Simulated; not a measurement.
# CaSi2, PBE: a self-consistent calculation at fixed positions

Program: an electronic-structure code (development build), plane waves with its own PAW datasets. The cell is strained, with displaced atoms. It was generated, and needn't be a real material.

## Input

Lengths are in Å, energies in eV and positions fractional. Keys for the starting density, mixing and convergence are left out.

```yaml
crystal:
  lattice:
    - [3.90236, 0.024517, -0.013407]
    - [-1.929947, 3.345906, 0.025715]
    - [-0.018109, 0.02965, 5.252308]
  atoms:
    - { symbol: Ca, position: [0.001677, 0.00511, 0.998216] }
    - { symbol: Si, position: [0.345815, 0.67584, 0.39609] }
    - { symbol: Si, position: [0.667929, 0.339075, 0.590996] }
kpoints:
  mp_grid: { grid: [5, 5, 4], shift: [0.5, 0.5, 0.0] }
magnetization:
  spin_polarized: false
scf:
  occupations: { method: fermi_dirac }
  lower_state_search: "off"
hamiltonian:
  pseudopotentials: { kind: paw }
  xc: pbe
basis:
  ecutwfc: 420
```

## Result

- Free energy: -3089.4914 eV per cell, -1029.8305 eV per atom (its zero depends on the PAW datasets)
- Energy extrapolated to zero smearing: -3089.4860 eV per cell
- Valence electrons: 18
- k-points at the start of the run: 51
- Spin: not polarised

Electrons near each atom are the smooth valence density's integral over a sphere (radii in Å: Ca 1.40, Si 1.40). The spheres may overlap, only waves up to 11 Å⁻¹ are summed, and the values aren't ionic charges.

| Atom | Electrons |
|---|---|
| Ca 1 | 8.43 |
| Si 2 | 3.33 |
| Si 3 | 3.32 |

Long-wave Fourier components of the smooth valence density, as its integral over the cell times exp(-iG·r), in electrons:

| h k l | d, Å | Re | Im |
|---|---|---|---|
| 0 0 1 | 5.252 | 3.52 | -0.09 |
| 1 0 0 | 3.393 | 4.50 | 0.00 |
| 0 1 0 | 3.358 | 4.61 | -0.12 |
| 1 -1 0 | 3.356 | 4.63 | 0.13 |
| 1 0 -1 | 2.850 | 7.07 | -0.26 |
| 1 0 1 | 2.849 | 5.18 | 0.01 |
| 0 1 1 | 2.844 | 7.02 | -0.12 |
| 1 -1 -1 | 2.843 | 5.05 | 0.07 |
| 0 1 -1 | 2.814 | 5.03 | -0.21 |
| 1 -1 1 | 2.813 | 6.87 | 0.24 |
| 0 0 2 | 2.626 | 5.37 | 0.14 |
| 0 1 2 | 2.080 | 3.80 | -0.04 |
| 1 -1 -2 | 2.080 | 3.91 | -0.01 |
| 1 0 -2 | 2.077 | 3.78 | -0.12 |

This state isn't known to be the ground state.
